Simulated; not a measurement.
# Sm2S4Rb2, PBE +U: a self-consistent calculation at fixed positions

Program: an electronic-structure code (development build), plane waves with its own PAW datasets. The cell is strained, with displaced atoms. It was generated, and needn't be a real material.

## Input

Lengths are in Å, energies in eV and positions fractional. Keys for the starting density, mixing and convergence are left out.

```yaml
crystal:
  lattice:
    - [5.842179, 3.33086, 0.202356]
    - [-2.057432, 3.521454, 0.013001]
    - [0.229307, -2.187609, 7.60742]
  atoms:
    - { symbol: Sm, position: [0.265694, 0.75539, 0.507494] }
    - { symbol: Sm, position: [0.758858, 0.266223, 0.504012] }
    - { symbol: S, position: [0.119605, 0.358946, 0.703015] }
    - { symbol: S, position: [0.614641, 0.837832, 0.693589] }
    - { symbol: S, position: [0.386783, 0.155278, 0.309053] }
    - { symbol: S, position: [0.895945, 0.641346, 0.294985] }
    - { symbol: Rb, position: [0.997062, 0.021551, 0.003698] }
    - { symbol: Rb, position: [0.496081, 0.496126, 0.999861] }
kpoints:
  mp_grid: { grid: [3, 5, 3], shift: [0.5, 0.0, 0.5] }
magnetization:
  spin_polarized: true
scf:
  occupations: { method: cold, width: 0.0107 }
hamiltonian:
  pseudopotentials: { kind: paw }
  xc: pbe
  hubbard:
    projectors: all-electron-ortho-atomic
    sites: [{ species: Sm, l: f, u_eff: 3.63 }]
basis:
  ecutwfc: 420
```

## Result

- Free energy: -26643.6812 eV per cell, -3330.4601 eV per atom (its zero depends on the PAW datasets)
- Energy extrapolated to zero smearing: -26643.6812 eV per cell
- Valence electrons: 74
- k-points at the start of the run: 23
- Spin: collinear
- Total spin moment of the cell: about 10.0 μB

Electrons near each atom are the smooth valence density's integral over a sphere (radii in Å: Sm 1.40, S 1.32, Rb 1.40). The spheres may overlap, only waves up to 11 Å⁻¹ are summed, and the values aren't ionic charges. The spin moments are the program's own, from other spheres that don't overlap.

| Atom | Electrons | Spin moment, μB |
|---|---|---|
| Sm 1 | 13.70 | 5.03 |
| Sm 2 | 13.66 | 5.05 |
| S 3 | 5.43 | -0.07 |
| S 4 | 5.46 | -0.07 |
| S 5 | 5.43 | -0.07 |
| S 6 | 5.39 | -0.08 |
| Rb 7 | 7.50 | 0.00 |
| Rb 8 | 7.49 | 0.00 |

Long-wave Fourier components of the smooth valence density, as its integral over the cell times exp(-iG·r), in electrons:

| h k l | d, Å | Re | Im |
|---|---|---|---|
| 0 0 1 | 7.638 | -19.8 | 0.83 |
| 1 0 0 | 6.702 | -0.47 | -0.37 |
| 1 0 -1 | 5.273 | 0.70 | 0.59 |
| 1 0 1 | 4.831 | 1.33 | -0.38 |
| 0 1 0 | 3.947 | -1.50 | -0.73 |
| 0 1 -1 | 3.933 | 1.16 | -0.61 |
| 0 0 2 | 3.819 | 19.6 | -1.74 |
| 1 0 -2 | 3.451 | -1.06 | 0.32 |
| 1 -1 0 | 3.450 | -8.52 | 0.91 |
| 1 1 -1 | 3.412 | -8.18 | 1.86 |
| 1 -1 1 | 3.373 | 16.0 | 0.25 |
| 1 1 0 | 3.354 | 15.8 | -2.88 |
| 2 0 0 | 3.351 | -7.20 | 3.22 |
| 1 0 2 | 3.199 | -0.73 | -0.03 |

This state isn't known to be the ground state. An open f shell has many self-consistent states, and a run often ends in a higher one.
